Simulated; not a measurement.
# TeLuAu, r2SCAN: a self-consistent calculation at fixed positions

Program: an electronic-structure code (development build), plane waves with its own PAW datasets. The cell is a known structure type with other elements put in, then strained and with its atoms displaced. It was generated, and needn't be a real material.

## Input

Lengths are in Å, energies in eV and positions fractional. Keys for the starting density, mixing and convergence are left out.

```yaml
crystal:
  lattice:
    - [-0.060452, 3.573795, 3.369297]
    - [3.392328, -0.06273, 3.371576]
    - [3.444288, 3.628033, -0.11469]
  atoms:
    - { symbol: Te, position: [0.00229, 0.994314, 0.994091] }
    - { symbol: Lu, position: [0.50234, 0.502827, 0.504292] }
    - { symbol: Au, position: [0.270597, 0.22922, 0.258521] }
kpoints:
  mp_grid: { grid: [5, 5, 4], shift: [0.0, 0.0, 0.5] }
magnetization:
  spin_polarized: false
scf:
  occupations: { method: fermi_dirac, width: 0.017 }
  lower_state_search: "off"
hamiltonian:
  pseudopotentials: { kind: paw }
  xc: r2scan
basis:
  ecutwfc: 500
```

## Result

- Free energy: -34903.6558 eV per cell, -11634.5519 eV per atom (its zero depends on the PAW datasets)
- Energy extrapolated to zero smearing: -34903.6550 eV per cell
- Valence electrons: 60
- k-points at the start of the run: 50
- Spin: not polarised

Electrons near each atom are the smooth valence density's integral over a sphere (radii in Å: Te 1.40, Lu 1.40, Au 1.40). The spheres may overlap, only waves up to 11 Å⁻¹ are summed, and the values aren't ionic charges.

| Atom | Electrons |
|---|---|
| Te 1 | 14.08 |
| Lu 2 | 22.65 |
| Au 3 | 17.94 |

Long-wave Fourier components of the smooth valence density, as its integral over the cell times exp(-iG·r), in electrons:

| h k l | d, Å | Re | Im |
|---|---|---|---|
| 0 0 1 | 4.127 | -8.86 | -13.6 |
| 1 0 0 | 4.044 | -9.90 | -14.2 |
| 0 1 0 | 4.041 | -6.17 | -13.6 |
| 1 1 1 | 3.948 | -7.24 | 16.1 |
| 1 0 1 | 3.631 | 16.3 | 1.95 |
| 0 1 1 | 3.447 | 15.7 | -1.05 |
| 1 1 0 | 3.425 | 15.6 | -0.39 |
| 0 1 -1 | 2.534 | 33.0 | 1.95 |
| 1 -1 0 | 2.504 | 32.5 | -2.84 |
| 1 1 2 | 2.496 | 32.6 | -1.62 |
| 1 0 -1 | 2.470 | 32.3 | -0.93 |
| 2 1 1 | 2.451 | 31.9 | -2.50 |
| 1 2 1 | 2.391 | 31.2 | 0.27 |
| 1 0 2 | 2.192 | -5.09 | 9.18 |

This state isn't known to be the ground state.
